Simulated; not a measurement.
# Eu2In4As4, PBE: a self-consistent calculation at fixed positions

Program: an electronic-structure code (development build), plane waves with its own PAW datasets. The cell is strained, with displaced atoms. It was generated, and needn't be a real material.

## Input

Lengths are in Å, energies in eV and positions fractional. Keys for the starting density, mixing and convergence are left out.

```yaml
crystal:
  lattice:
    - [4.194857, -0.015625, 0.064638]
    - [-2.11096, 3.748825, -0.076188]
    - [0.274874, -0.215413, 16.973229]
  atoms:
    - { symbol: Eu, position: [0.069025, 0.039852, 0.503812] }
    - { symbol: Eu, position: [0.998011, 0.985939, 0.979192] }
    - { symbol: In, position: [0.584376, 0.276114, 0.332304] }
    - { symbol: In, position: [0.284456, 0.646123, 0.829713] }
    - { symbol: In, position: [0.669329, 0.288479, 0.170122] }
    - { symbol: In, position: [0.314343, 0.629305, 0.672284] }
    - { symbol: As, position: [0.329248, 0.76479, 0.403867] }
    - { symbol: As, position: [0.789809, 0.392255, 0.888808] }
    - { symbol: As, position: [0.357475, 0.685133, 0.100485] }
    - { symbol: As, position: [0.645506, 0.357152, 0.617703] }
kpoints:
  mp_grid: { grid: [5, 5, 1], shift: [0.5, 0.5, 0.5] }
magnetization:
  spin_polarized: false
scf:
  occupations: { method: fermi_dirac }
  lower_state_search: "off"
hamiltonian:
  pseudopotentials: { kind: paw }
  xc: pbe
basis:
  ecutwfc: 420
```

## Result

- Free energy: -59336.6800 eV per cell, -5933.6680 eV per atom (its zero depends on the PAW datasets)
- Energy extrapolated to zero smearing: -59335.8287 eV per cell
- Valence electrons: 146
- k-points at the start of the run: 13
- Spin: not polarised

Electrons near each atom are the smooth valence density's integral over a sphere (radii in Å: Eu 1.40, In 1.40, As 1.40). The spheres may overlap, only waves up to 11 Å⁻¹ are summed, and the values aren't ionic charges.

| Atom | Electrons |
|---|---|
| Eu 1 | 14.86 |
| Eu 2 | 14.82 |
| In 3 | 11.59 |
| In 4 | 11.95 |
| In 5 | 11.48 |
| In 6 | 11.65 |
| As 7 | 14.37 |
| As 8 | 14.71 |
| As 9 | 14.11 |
| As 10 | 14.28 |

Long-wave Fourier components of the smooth valence density, as the integral over the cell of the density times exp(-iG·r), in electrons:

| h k l | d, Å | Re | Im |
|---|---|---|---|
| 0 0 1 | 16.963 | 0.00 | 5.10 |
| 0 0 2 | 8.482 | 17.9 | 3.26 |
| 0 0 3 | 5.654 | -0.78 | 1.99 |
| 0 0 4 | 4.241 | -35.3 | 8.46 |
| 0 1 0 | 3.740 | -12.4 | 0.22 |
| 0 1 -1 | 3.671 | -2.26 | 18.2 |
| 1 -1 0 | 3.668 | -24.2 | -5.77 |
| 1 0 0 | 3.647 | -12.4 | -7.91 |
| 0 1 1 | 3.634 | -9.55 | -9.01 |
| 1 -1 1 | 3.615 | -8.08 | 12.6 |
| 1 0 1 | 3.577 | 10.5 | 20.4 |
| 1 -1 -1 | 3.557 | 1.63 | 5.73 |
| 1 0 -1 | 3.554 | 8.09 | -2.76 |
| 0 1 -2 | 3.453 | 28.8 | -2.00 |

This state isn't known to be the ground state. Spin polarisation was switched off, and a magnetic state may lie much lower.
